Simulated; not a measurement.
# Ni2Al4O8, a composed functional: a self-consistent calculation at fixed positions

Program: an electronic-structure code (development build), plane waves with its own PAW datasets. The cell is a known structure type with other elements put in, at an estimated volume. It was generated, and needn't be a real material.

## Input

Lengths are in Å, energies in eV and positions fractional. Keys for the starting density, mixing and convergence are left out.

```yaml
crystal:
  lattice:
    - [0.0, 4.01570459, 4.01570459]
    - [4.01570459, 0.0, 4.01570459]
    - [4.01570459, 4.01570459, 0.0]
  atoms:
    - { symbol: Ni, position: [0.125, 0.125, 0.125] }
    - { symbol: Ni, position: [0.875, 0.875, 0.875] }
    - { symbol: Al, position: [0.5, 0.5, 0.5] }
    - { symbol: Al, position: [0.0, 0.5, 0.5] }
    - { symbol: Al, position: [0.5, 0.5, 0.0] }
    - { symbol: Al, position: [0.5, 0.0, 0.5] }
    - { symbol: O, position: [0.2646, 0.2646, 0.2646] }
    - { symbol: O, position: [0.2938, 0.7354, 0.7354] }
    - { symbol: O, position: [0.2646, 0.2646, 0.7062] }
    - { symbol: O, position: [0.7354, 0.2938, 0.7354] }
    - { symbol: O, position: [0.7062, 0.2646, 0.2646] }
    - { symbol: O, position: [0.7354, 0.7354, 0.7354] }
    - { symbol: O, position: [0.2646, 0.7062, 0.2646] }
    - { symbol: O, position: [0.7354, 0.7354, 0.2938] }
kpoints:
  mp_grid: { grid: [4, 4, 4], shift: [0.0, 0.0, 0.0] }
magnetization:
  spin_polarized: false
scf:
  occupations: { method: fermi_dirac }
  lower_state_search: "off"
hamiltonian:
  pseudopotentials: { kind: paw }
  xc: { exchange: { pbe: 0.28, rpbe: 0.72 }, correlation: pbe }
basis:
  ecutwfc: 420
```

## Result

- Free energy: -18404.8566 eV per cell, -1314.6326 eV per atom (its zero depends on the PAW datasets)
- Energy extrapolated to zero smearing: -18404.6304 eV per cell
- Valence electrons: 96
- k-points at the start of the run: 8
- Spin: not polarised

Electrons near each atom are the smooth valence density's integral over a sphere (radii in Å: Ni 1.38, Al 1.40, O 0.95). The spheres may overlap, only waves up to 11 Å⁻¹ are summed, and the values aren't ionic charges.

| Atom | Electrons |
|---|---|
| Ni 1 | 17.88 |
| Ni 2 | 17.88 |
| Al 3 | 4.01 |
| Al 4 | 4.01 |
| Al 5 | 4.01 |
| Al 6 | 4.01 |
| O 7 | 5.88 |
| O 8 | 5.88 |
| O 9 | 5.88 |
| O 10 | 5.88 |
| O 11 | 5.88 |
| O 12 | 5.88 |
| O 13 | 5.88 |
| O 14 | 5.88 |

Long-wave Fourier components of the smooth valence density, as its integral over the cell times exp(-iG·r), in electrons:

| h k l | d, Å | Re | Im |
|---|---|---|---|
| 0 0 1 | 4.637 | 13.4 | 0.00 |
| 0 1 0 | 4.637 | 13.4 | 0.00 |
| 1 0 0 | 4.637 | 13.4 | 0.00 |
| 1 1 1 | 4.637 | -13.4 | 0.00 |
| 0 1 -1 | 2.840 | 27.5 | 0.00 |
| 1 0 -1 | 2.840 | 27.5 | 0.00 |
| 1 1 2 | 2.840 | -27.5 | 0.00 |
| 1 2 1 | 2.840 | -27.5 | 0.00 |
| 1 -1 0 | 2.840 | 27.5 | 0.00 |
| 2 1 1 | 2.840 | -27.5 | 0.00 |
| 0 1 2 | 2.422 | -15.8 | 0.00 |
| 0 2 1 | 2.422 | -15.8 | 0.00 |
| 1 0 2 | 2.422 | -15.8 | 0.00 |
| 1 1 -1 | 2.422 | 15.8 | 0.00 |

This state isn't known to be the ground state.
